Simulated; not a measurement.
# Rb2Cu2Cl6, r2SCAN: a self-consistent calculation at fixed positions

Program: an electronic-structure code (development build), plane waves with its own PAW datasets. The cell is a known structure type with other elements put in, at an estimated volume. It was generated, and needn't be a real material.

## Input

Lengths are in Å, energies in eV and positions fractional. Keys for the starting density, mixing and convergence are left out.

```yaml
crystal:
  lattice:
    - [7.28370464, 0.0, 0.0]
    - [-3.64185283, 6.3078748, 0.0]
    - [0.0, 0.0, 6.10001051]
  atoms:
    - { symbol: Rb, position: [0.3333, 0.6667, 0.75] }
    - { symbol: Rb, position: [0.6666, 0.3333, 0.25] }
    - { symbol: Cu, position: [0.0, 0.0, 0.0] }
    - { symbol: Cu, position: [0.0, 0.0, 0.5] }
    - { symbol: Cl, position: [0.1545, 0.8455, 0.25] }
    - { symbol: Cl, position: [0.309, 0.1545, 0.75] }
    - { symbol: Cl, position: [0.1545, 0.309, 0.25] }
    - { symbol: Cl, position: [0.8455, 0.1545, 0.75] }
    - { symbol: Cl, position: [0.691, 0.8455, 0.25] }
    - { symbol: Cl, position: [0.8455, 0.691, 0.75] }
kpoints:
  mp_grid: { grid: [3, 3, 3], shift: [0.0, 0.0, 0.0] }
magnetization:
  spin_polarized: false
scf:
  occupations: { method: gaussian, width: 0.0488 }
  lower_state_search: "off"
hamiltonian:
  pseudopotentials: { kind: paw }
  xc: r2scan
basis:
  ecutwfc: 500
```

## Result

- Free energy: -26332.3799 eV per cell, -2633.2380 eV per atom (its zero depends on the PAW datasets)
- Energy extrapolated to zero smearing: -26332.3741 eV per cell
- Valence electrons: 98
- k-points at the start of the run: 8
- Spin: not polarised

Electrons near each atom are the smooth valence density's integral over a sphere (radii in Å: Rb 1.40, Cu 1.40, Cl 1.28). The spheres may overlap, only waves up to 11 Å⁻¹ are summed, and the values aren't ionic charges.

| Atom | Electrons |
|---|---|
| Rb 1 | 7.40 |
| Rb 2 | 7.40 |
| Cu 3 | 18.26 |
| Cu 4 | 18.26 |
| Cl 5 | 6.21 |
| Cl 6 | 6.21 |
| Cl 7 | 6.21 |
| Cl 8 | 6.21 |
| Cl 9 | 6.21 |
| Cl 10 | 6.21 |

Long-wave Fourier components of the smooth valence density, as its integral over the cell times exp(-iG·r), in electrons:

| h k l | d, Å | Re | Im |
|---|---|---|---|
| 0 1 0 | 6.308 | 37.3 | 0.00 |
| 1 -1 0 | 6.308 | 37.3 | 0.00 |
| 1 0 0 | 6.308 | 37.3 | 0.00 |
| 0 1 1 | 4.385 | -2.93 | 0.00 |
| 0 1 -1 | 4.385 | 2.93 | 0.00 |
| 1 0 1 | 4.385 | 2.93 | 0.00 |
| 1 0 -1 | 4.385 | -2.93 | 0.00 |
| 1 -1 1 | 4.385 | -2.93 | 0.00 |
| 1 -1 -1 | 4.385 | 2.93 | 0.00 |
| 1 -2 0 | 3.642 | 32.8 | 0.00 |
| 1 1 0 | 3.642 | 32.8 | 0.00 |
| 2 -1 0 | 3.642 | 32.8 | 0.01 |
| 0 2 0 | 3.154 | 14.1 | 0.00 |
| 2 -2 0 | 3.154 | 14.1 | 0.00 |

This state isn't known to be the ground state.
